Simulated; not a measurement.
# Ni4Tb2P4, PBE +U: a self-consistent calculation at fixed positions

Program: an electronic-structure code (development build), plane waves with its own PAW datasets. The cell is strained, with displaced atoms. It was generated, and needn't be a real material.

## Input

Lengths are in Å, energies in eV and positions fractional. Keys for the starting density, mixing and convergence are left out.

```yaml
crystal:
  lattice:
    - [-1.981675, 2.052729, 4.833239]
    - [3.915399, -0.001166, -0.019339]
    - [1.979343, 5.851915, -4.707608]
  atoms:
    - { symbol: Ni, position: [0.126397, 0.288991, 0.647654], spin: 2.0 }
    - { symbol: Ni, position: [0.594836, 0.25604, 0.106542], spin: -2.0 }
    - { symbol: Ni, position: [0.415839, 0.76588, 0.885339], spin: 2.0 }
    - { symbol: Ni, position: [0.857883, 0.716089, 0.366716], spin: -2.0 }
    - { symbol: Tb, position: [0.973786, 0.012492, 0.998402], spin: 6.0 }
    - { symbol: Tb, position: [0.499085, 0.003452, 0.502983], spin: -6.0 }
    - { symbol: P, position: [0.027103, 0.36851, 0.303829] }
    - { symbol: P, position: [0.592585, 0.392352, 0.845952] }
    - { symbol: P, position: [0.404907, 0.631233, 0.188615] }
    - { symbol: P, position: [0.98231, 0.695948, 0.702392] }
kpoints:
  mp_grid: { grid: [4, 5, 3], shift: [0.5, 0.0, 0.5] }
magnetization:
  spin_polarized: true
scf:
  occupations: { method: cold, width: 0.0118 }
hamiltonian:
  pseudopotentials: { kind: paw }
  xc: pbe
  hubbard:
    projectors: all-electron-ortho-atomic
    sites:
      - { species: Ni, l: d, u_eff: 2.41 }
      - { species: Tb, l: f, u_eff: 4.89 }
basis:
  ecutwfc: 420
```

## Result

- Free energy: -46272.6033 eV per cell, -4627.2603 eV per atom (its zero depends on the PAW datasets)
- Energy extrapolated to zero smearing: -46272.6033 eV per cell
- Valence electrons: 130
- k-points at the start of the run: 30
- Spin: collinear
- Total spin moment of the cell: about -0.1 μB

Electrons near each atom are the smooth valence density's integral over a sphere (radii in Å: Ni 1.38, Tb 1.40, P 1.39). The spheres may overlap, only waves up to 11 Å⁻¹ are summed, and the values aren't ionic charges. The spin moments are the program's own, from other spheres that don't overlap.

| Atom | Electrons | Spin moment, μB |
|---|---|---|
| Ni 1 | 18.10 | 0.01 |
| Ni 2 | 18.43 | 0.00 |
| Ni 3 | 18.31 | 0.00 |
| Ni 4 | 18.06 | 0.00 |
| Tb 5 | 16.84 | 6.01 |
| Tb 6 | 16.66 | -6.06 |
| P 7 | 4.92 | 0.00 |
| P 8 | 5.40 | 0.00 |
| P 9 | 4.84 | 0.00 |
| P 10 | 4.94 | 0.00 |

Long-wave Fourier components of the smooth valence density, as the integral over the cell of the density times exp(-iG·r), in electrons:

| h k l | d, Å | Re | Im |
|---|---|---|---|
| 0 0 1 | 7.224 | 5.92 | 1.78 |
| 1 0 0 | 5.046 | -4.93 | 4.20 |
| 1 0 -1 | 4.790 | -34.1 | 1.66 |
| 1 0 1 | 3.694 | 14.9 | 2.82 |
| 1 -1 -1 | 3.637 | 29.4 | 3.11 |
| 0 0 2 | 3.612 | 19.1 | 1.33 |
| 0 1 0 | 3.612 | 14.2 | -0.48 |
| 1 -1 0 | 3.465 | -0.54 | 3.01 |
| 0 1 1 | 3.454 | 6.39 | -0.73 |
| 1 0 -2 | 3.406 | -2.21 | 6.31 |
| 1 -1 -2 | 3.068 | -5.65 | -2.77 |
| 0 1 -1 | 3.046 | 1.48 | -4.02 |
| 1 -1 1 | 2.781 | -24.7 | 1.10 |
| 0 1 2 | 2.780 | -22.9 | 0.20 |

This state isn't known to be the ground state. An open f shell has many self-consistent states, and a run often ends in a higher one.
